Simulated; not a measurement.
# Ge2Al2F, PBE: a self-consistent calculation at fixed positions

Program: an electronic-structure code (development build), plane waves with its own PAW datasets. The cell is a known structure type with other elements put in, at an estimated volume. It was generated, and needn't be a real material.

## Input

Lengths are in Å, energies in eV and positions fractional. Keys for the starting density, mixing and convergence are left out.

```yaml
crystal:
  lattice:
    - [1.973978, 3.419027, 0.0]
    - [-1.973978, 3.419027, 0.0]
    - [0.0, 0.0, 6.318208]
  atoms:
    - { symbol: Ge, position: [0.3333, 0.3334, 0.26545] }
    - { symbol: Ge, position: [0.6667, 0.6666, 0.73455] }
    - { symbol: Al, position: [0.3333, 0.3334, 0.6423] }
    - { symbol: Al, position: [0.6667, 0.6666, 0.3577] }
    - { symbol: F, position: [0.0, 0.0, 0.0] }
kpoints:
  mp_grid: { grid: [5, 5, 3], shift: [0.0, 0.0, 0.5] }
magnetization:
  spin_polarized: false
scf:
  occupations: { method: fermi_dirac }
  lower_state_search: "off"
hamiltonian:
  pseudopotentials: { kind: paw }
  xc: pbe
basis:
  ecutwfc: 420
```

## Result

- Free energy: -10469.8891 eV per cell, -2093.9778 eV per atom (its zero depends on the PAW datasets)
- Energy extrapolated to zero smearing: -10469.8546 eV per cell
- Valence electrons: 41
- k-points at the start of the run: 24
- Spin: not polarised

Electrons near each atom are the smooth valence density's integral over a sphere (radii in Å: Ge 1.40, Al 1.40, F 0.96). The spheres may overlap, only waves up to 11 Å⁻¹ are summed, and the values aren't ionic charges.

| Atom | Electrons |
|---|---|
| Ge 1 | 13.17 |
| Ge 2 | 13.17 |
| Al 3 | 2.49 |
| Al 4 | 2.49 |
| F 5 | 6.58 |

Long-wave Fourier components of the smooth valence density, as its integral over the cell times exp(-iG·r), in electrons:

| h k l | d, Å | Re | Im |
|---|---|---|---|
| 0 0 1 | 6.318 | 1.64 | 0.00 |
| 0 1 0 | 3.419 | -5.30 | 0.00 |
| 1 0 0 | 3.419 | -5.29 | 0.00 |
| 1 1 0 | 3.419 | -5.29 | 0.00 |
| 0 0 2 | 3.159 | -14.2 | 0.00 |
| 0 1 1 | 3.007 | -9.11 | 0.00 |
| 0 1 -1 | 3.007 | 22.9 | 0.00 |
| 1 0 1 | 3.007 | -9.12 | 0.00 |
| 1 0 -1 | 3.007 | 22.9 | 0.00 |
| 1 1 1 | 3.007 | 22.9 | 0.00 |
| 1 1 -1 | 3.007 | -9.12 | 0.00 |
| 0 1 2 | 2.320 | 15.4 | 0.00 |
| 0 1 -2 | 2.320 | 9.85 | 0.00 |
| 1 0 2 | 2.320 | 15.4 | 0.00 |

This state isn't known to be the ground state.
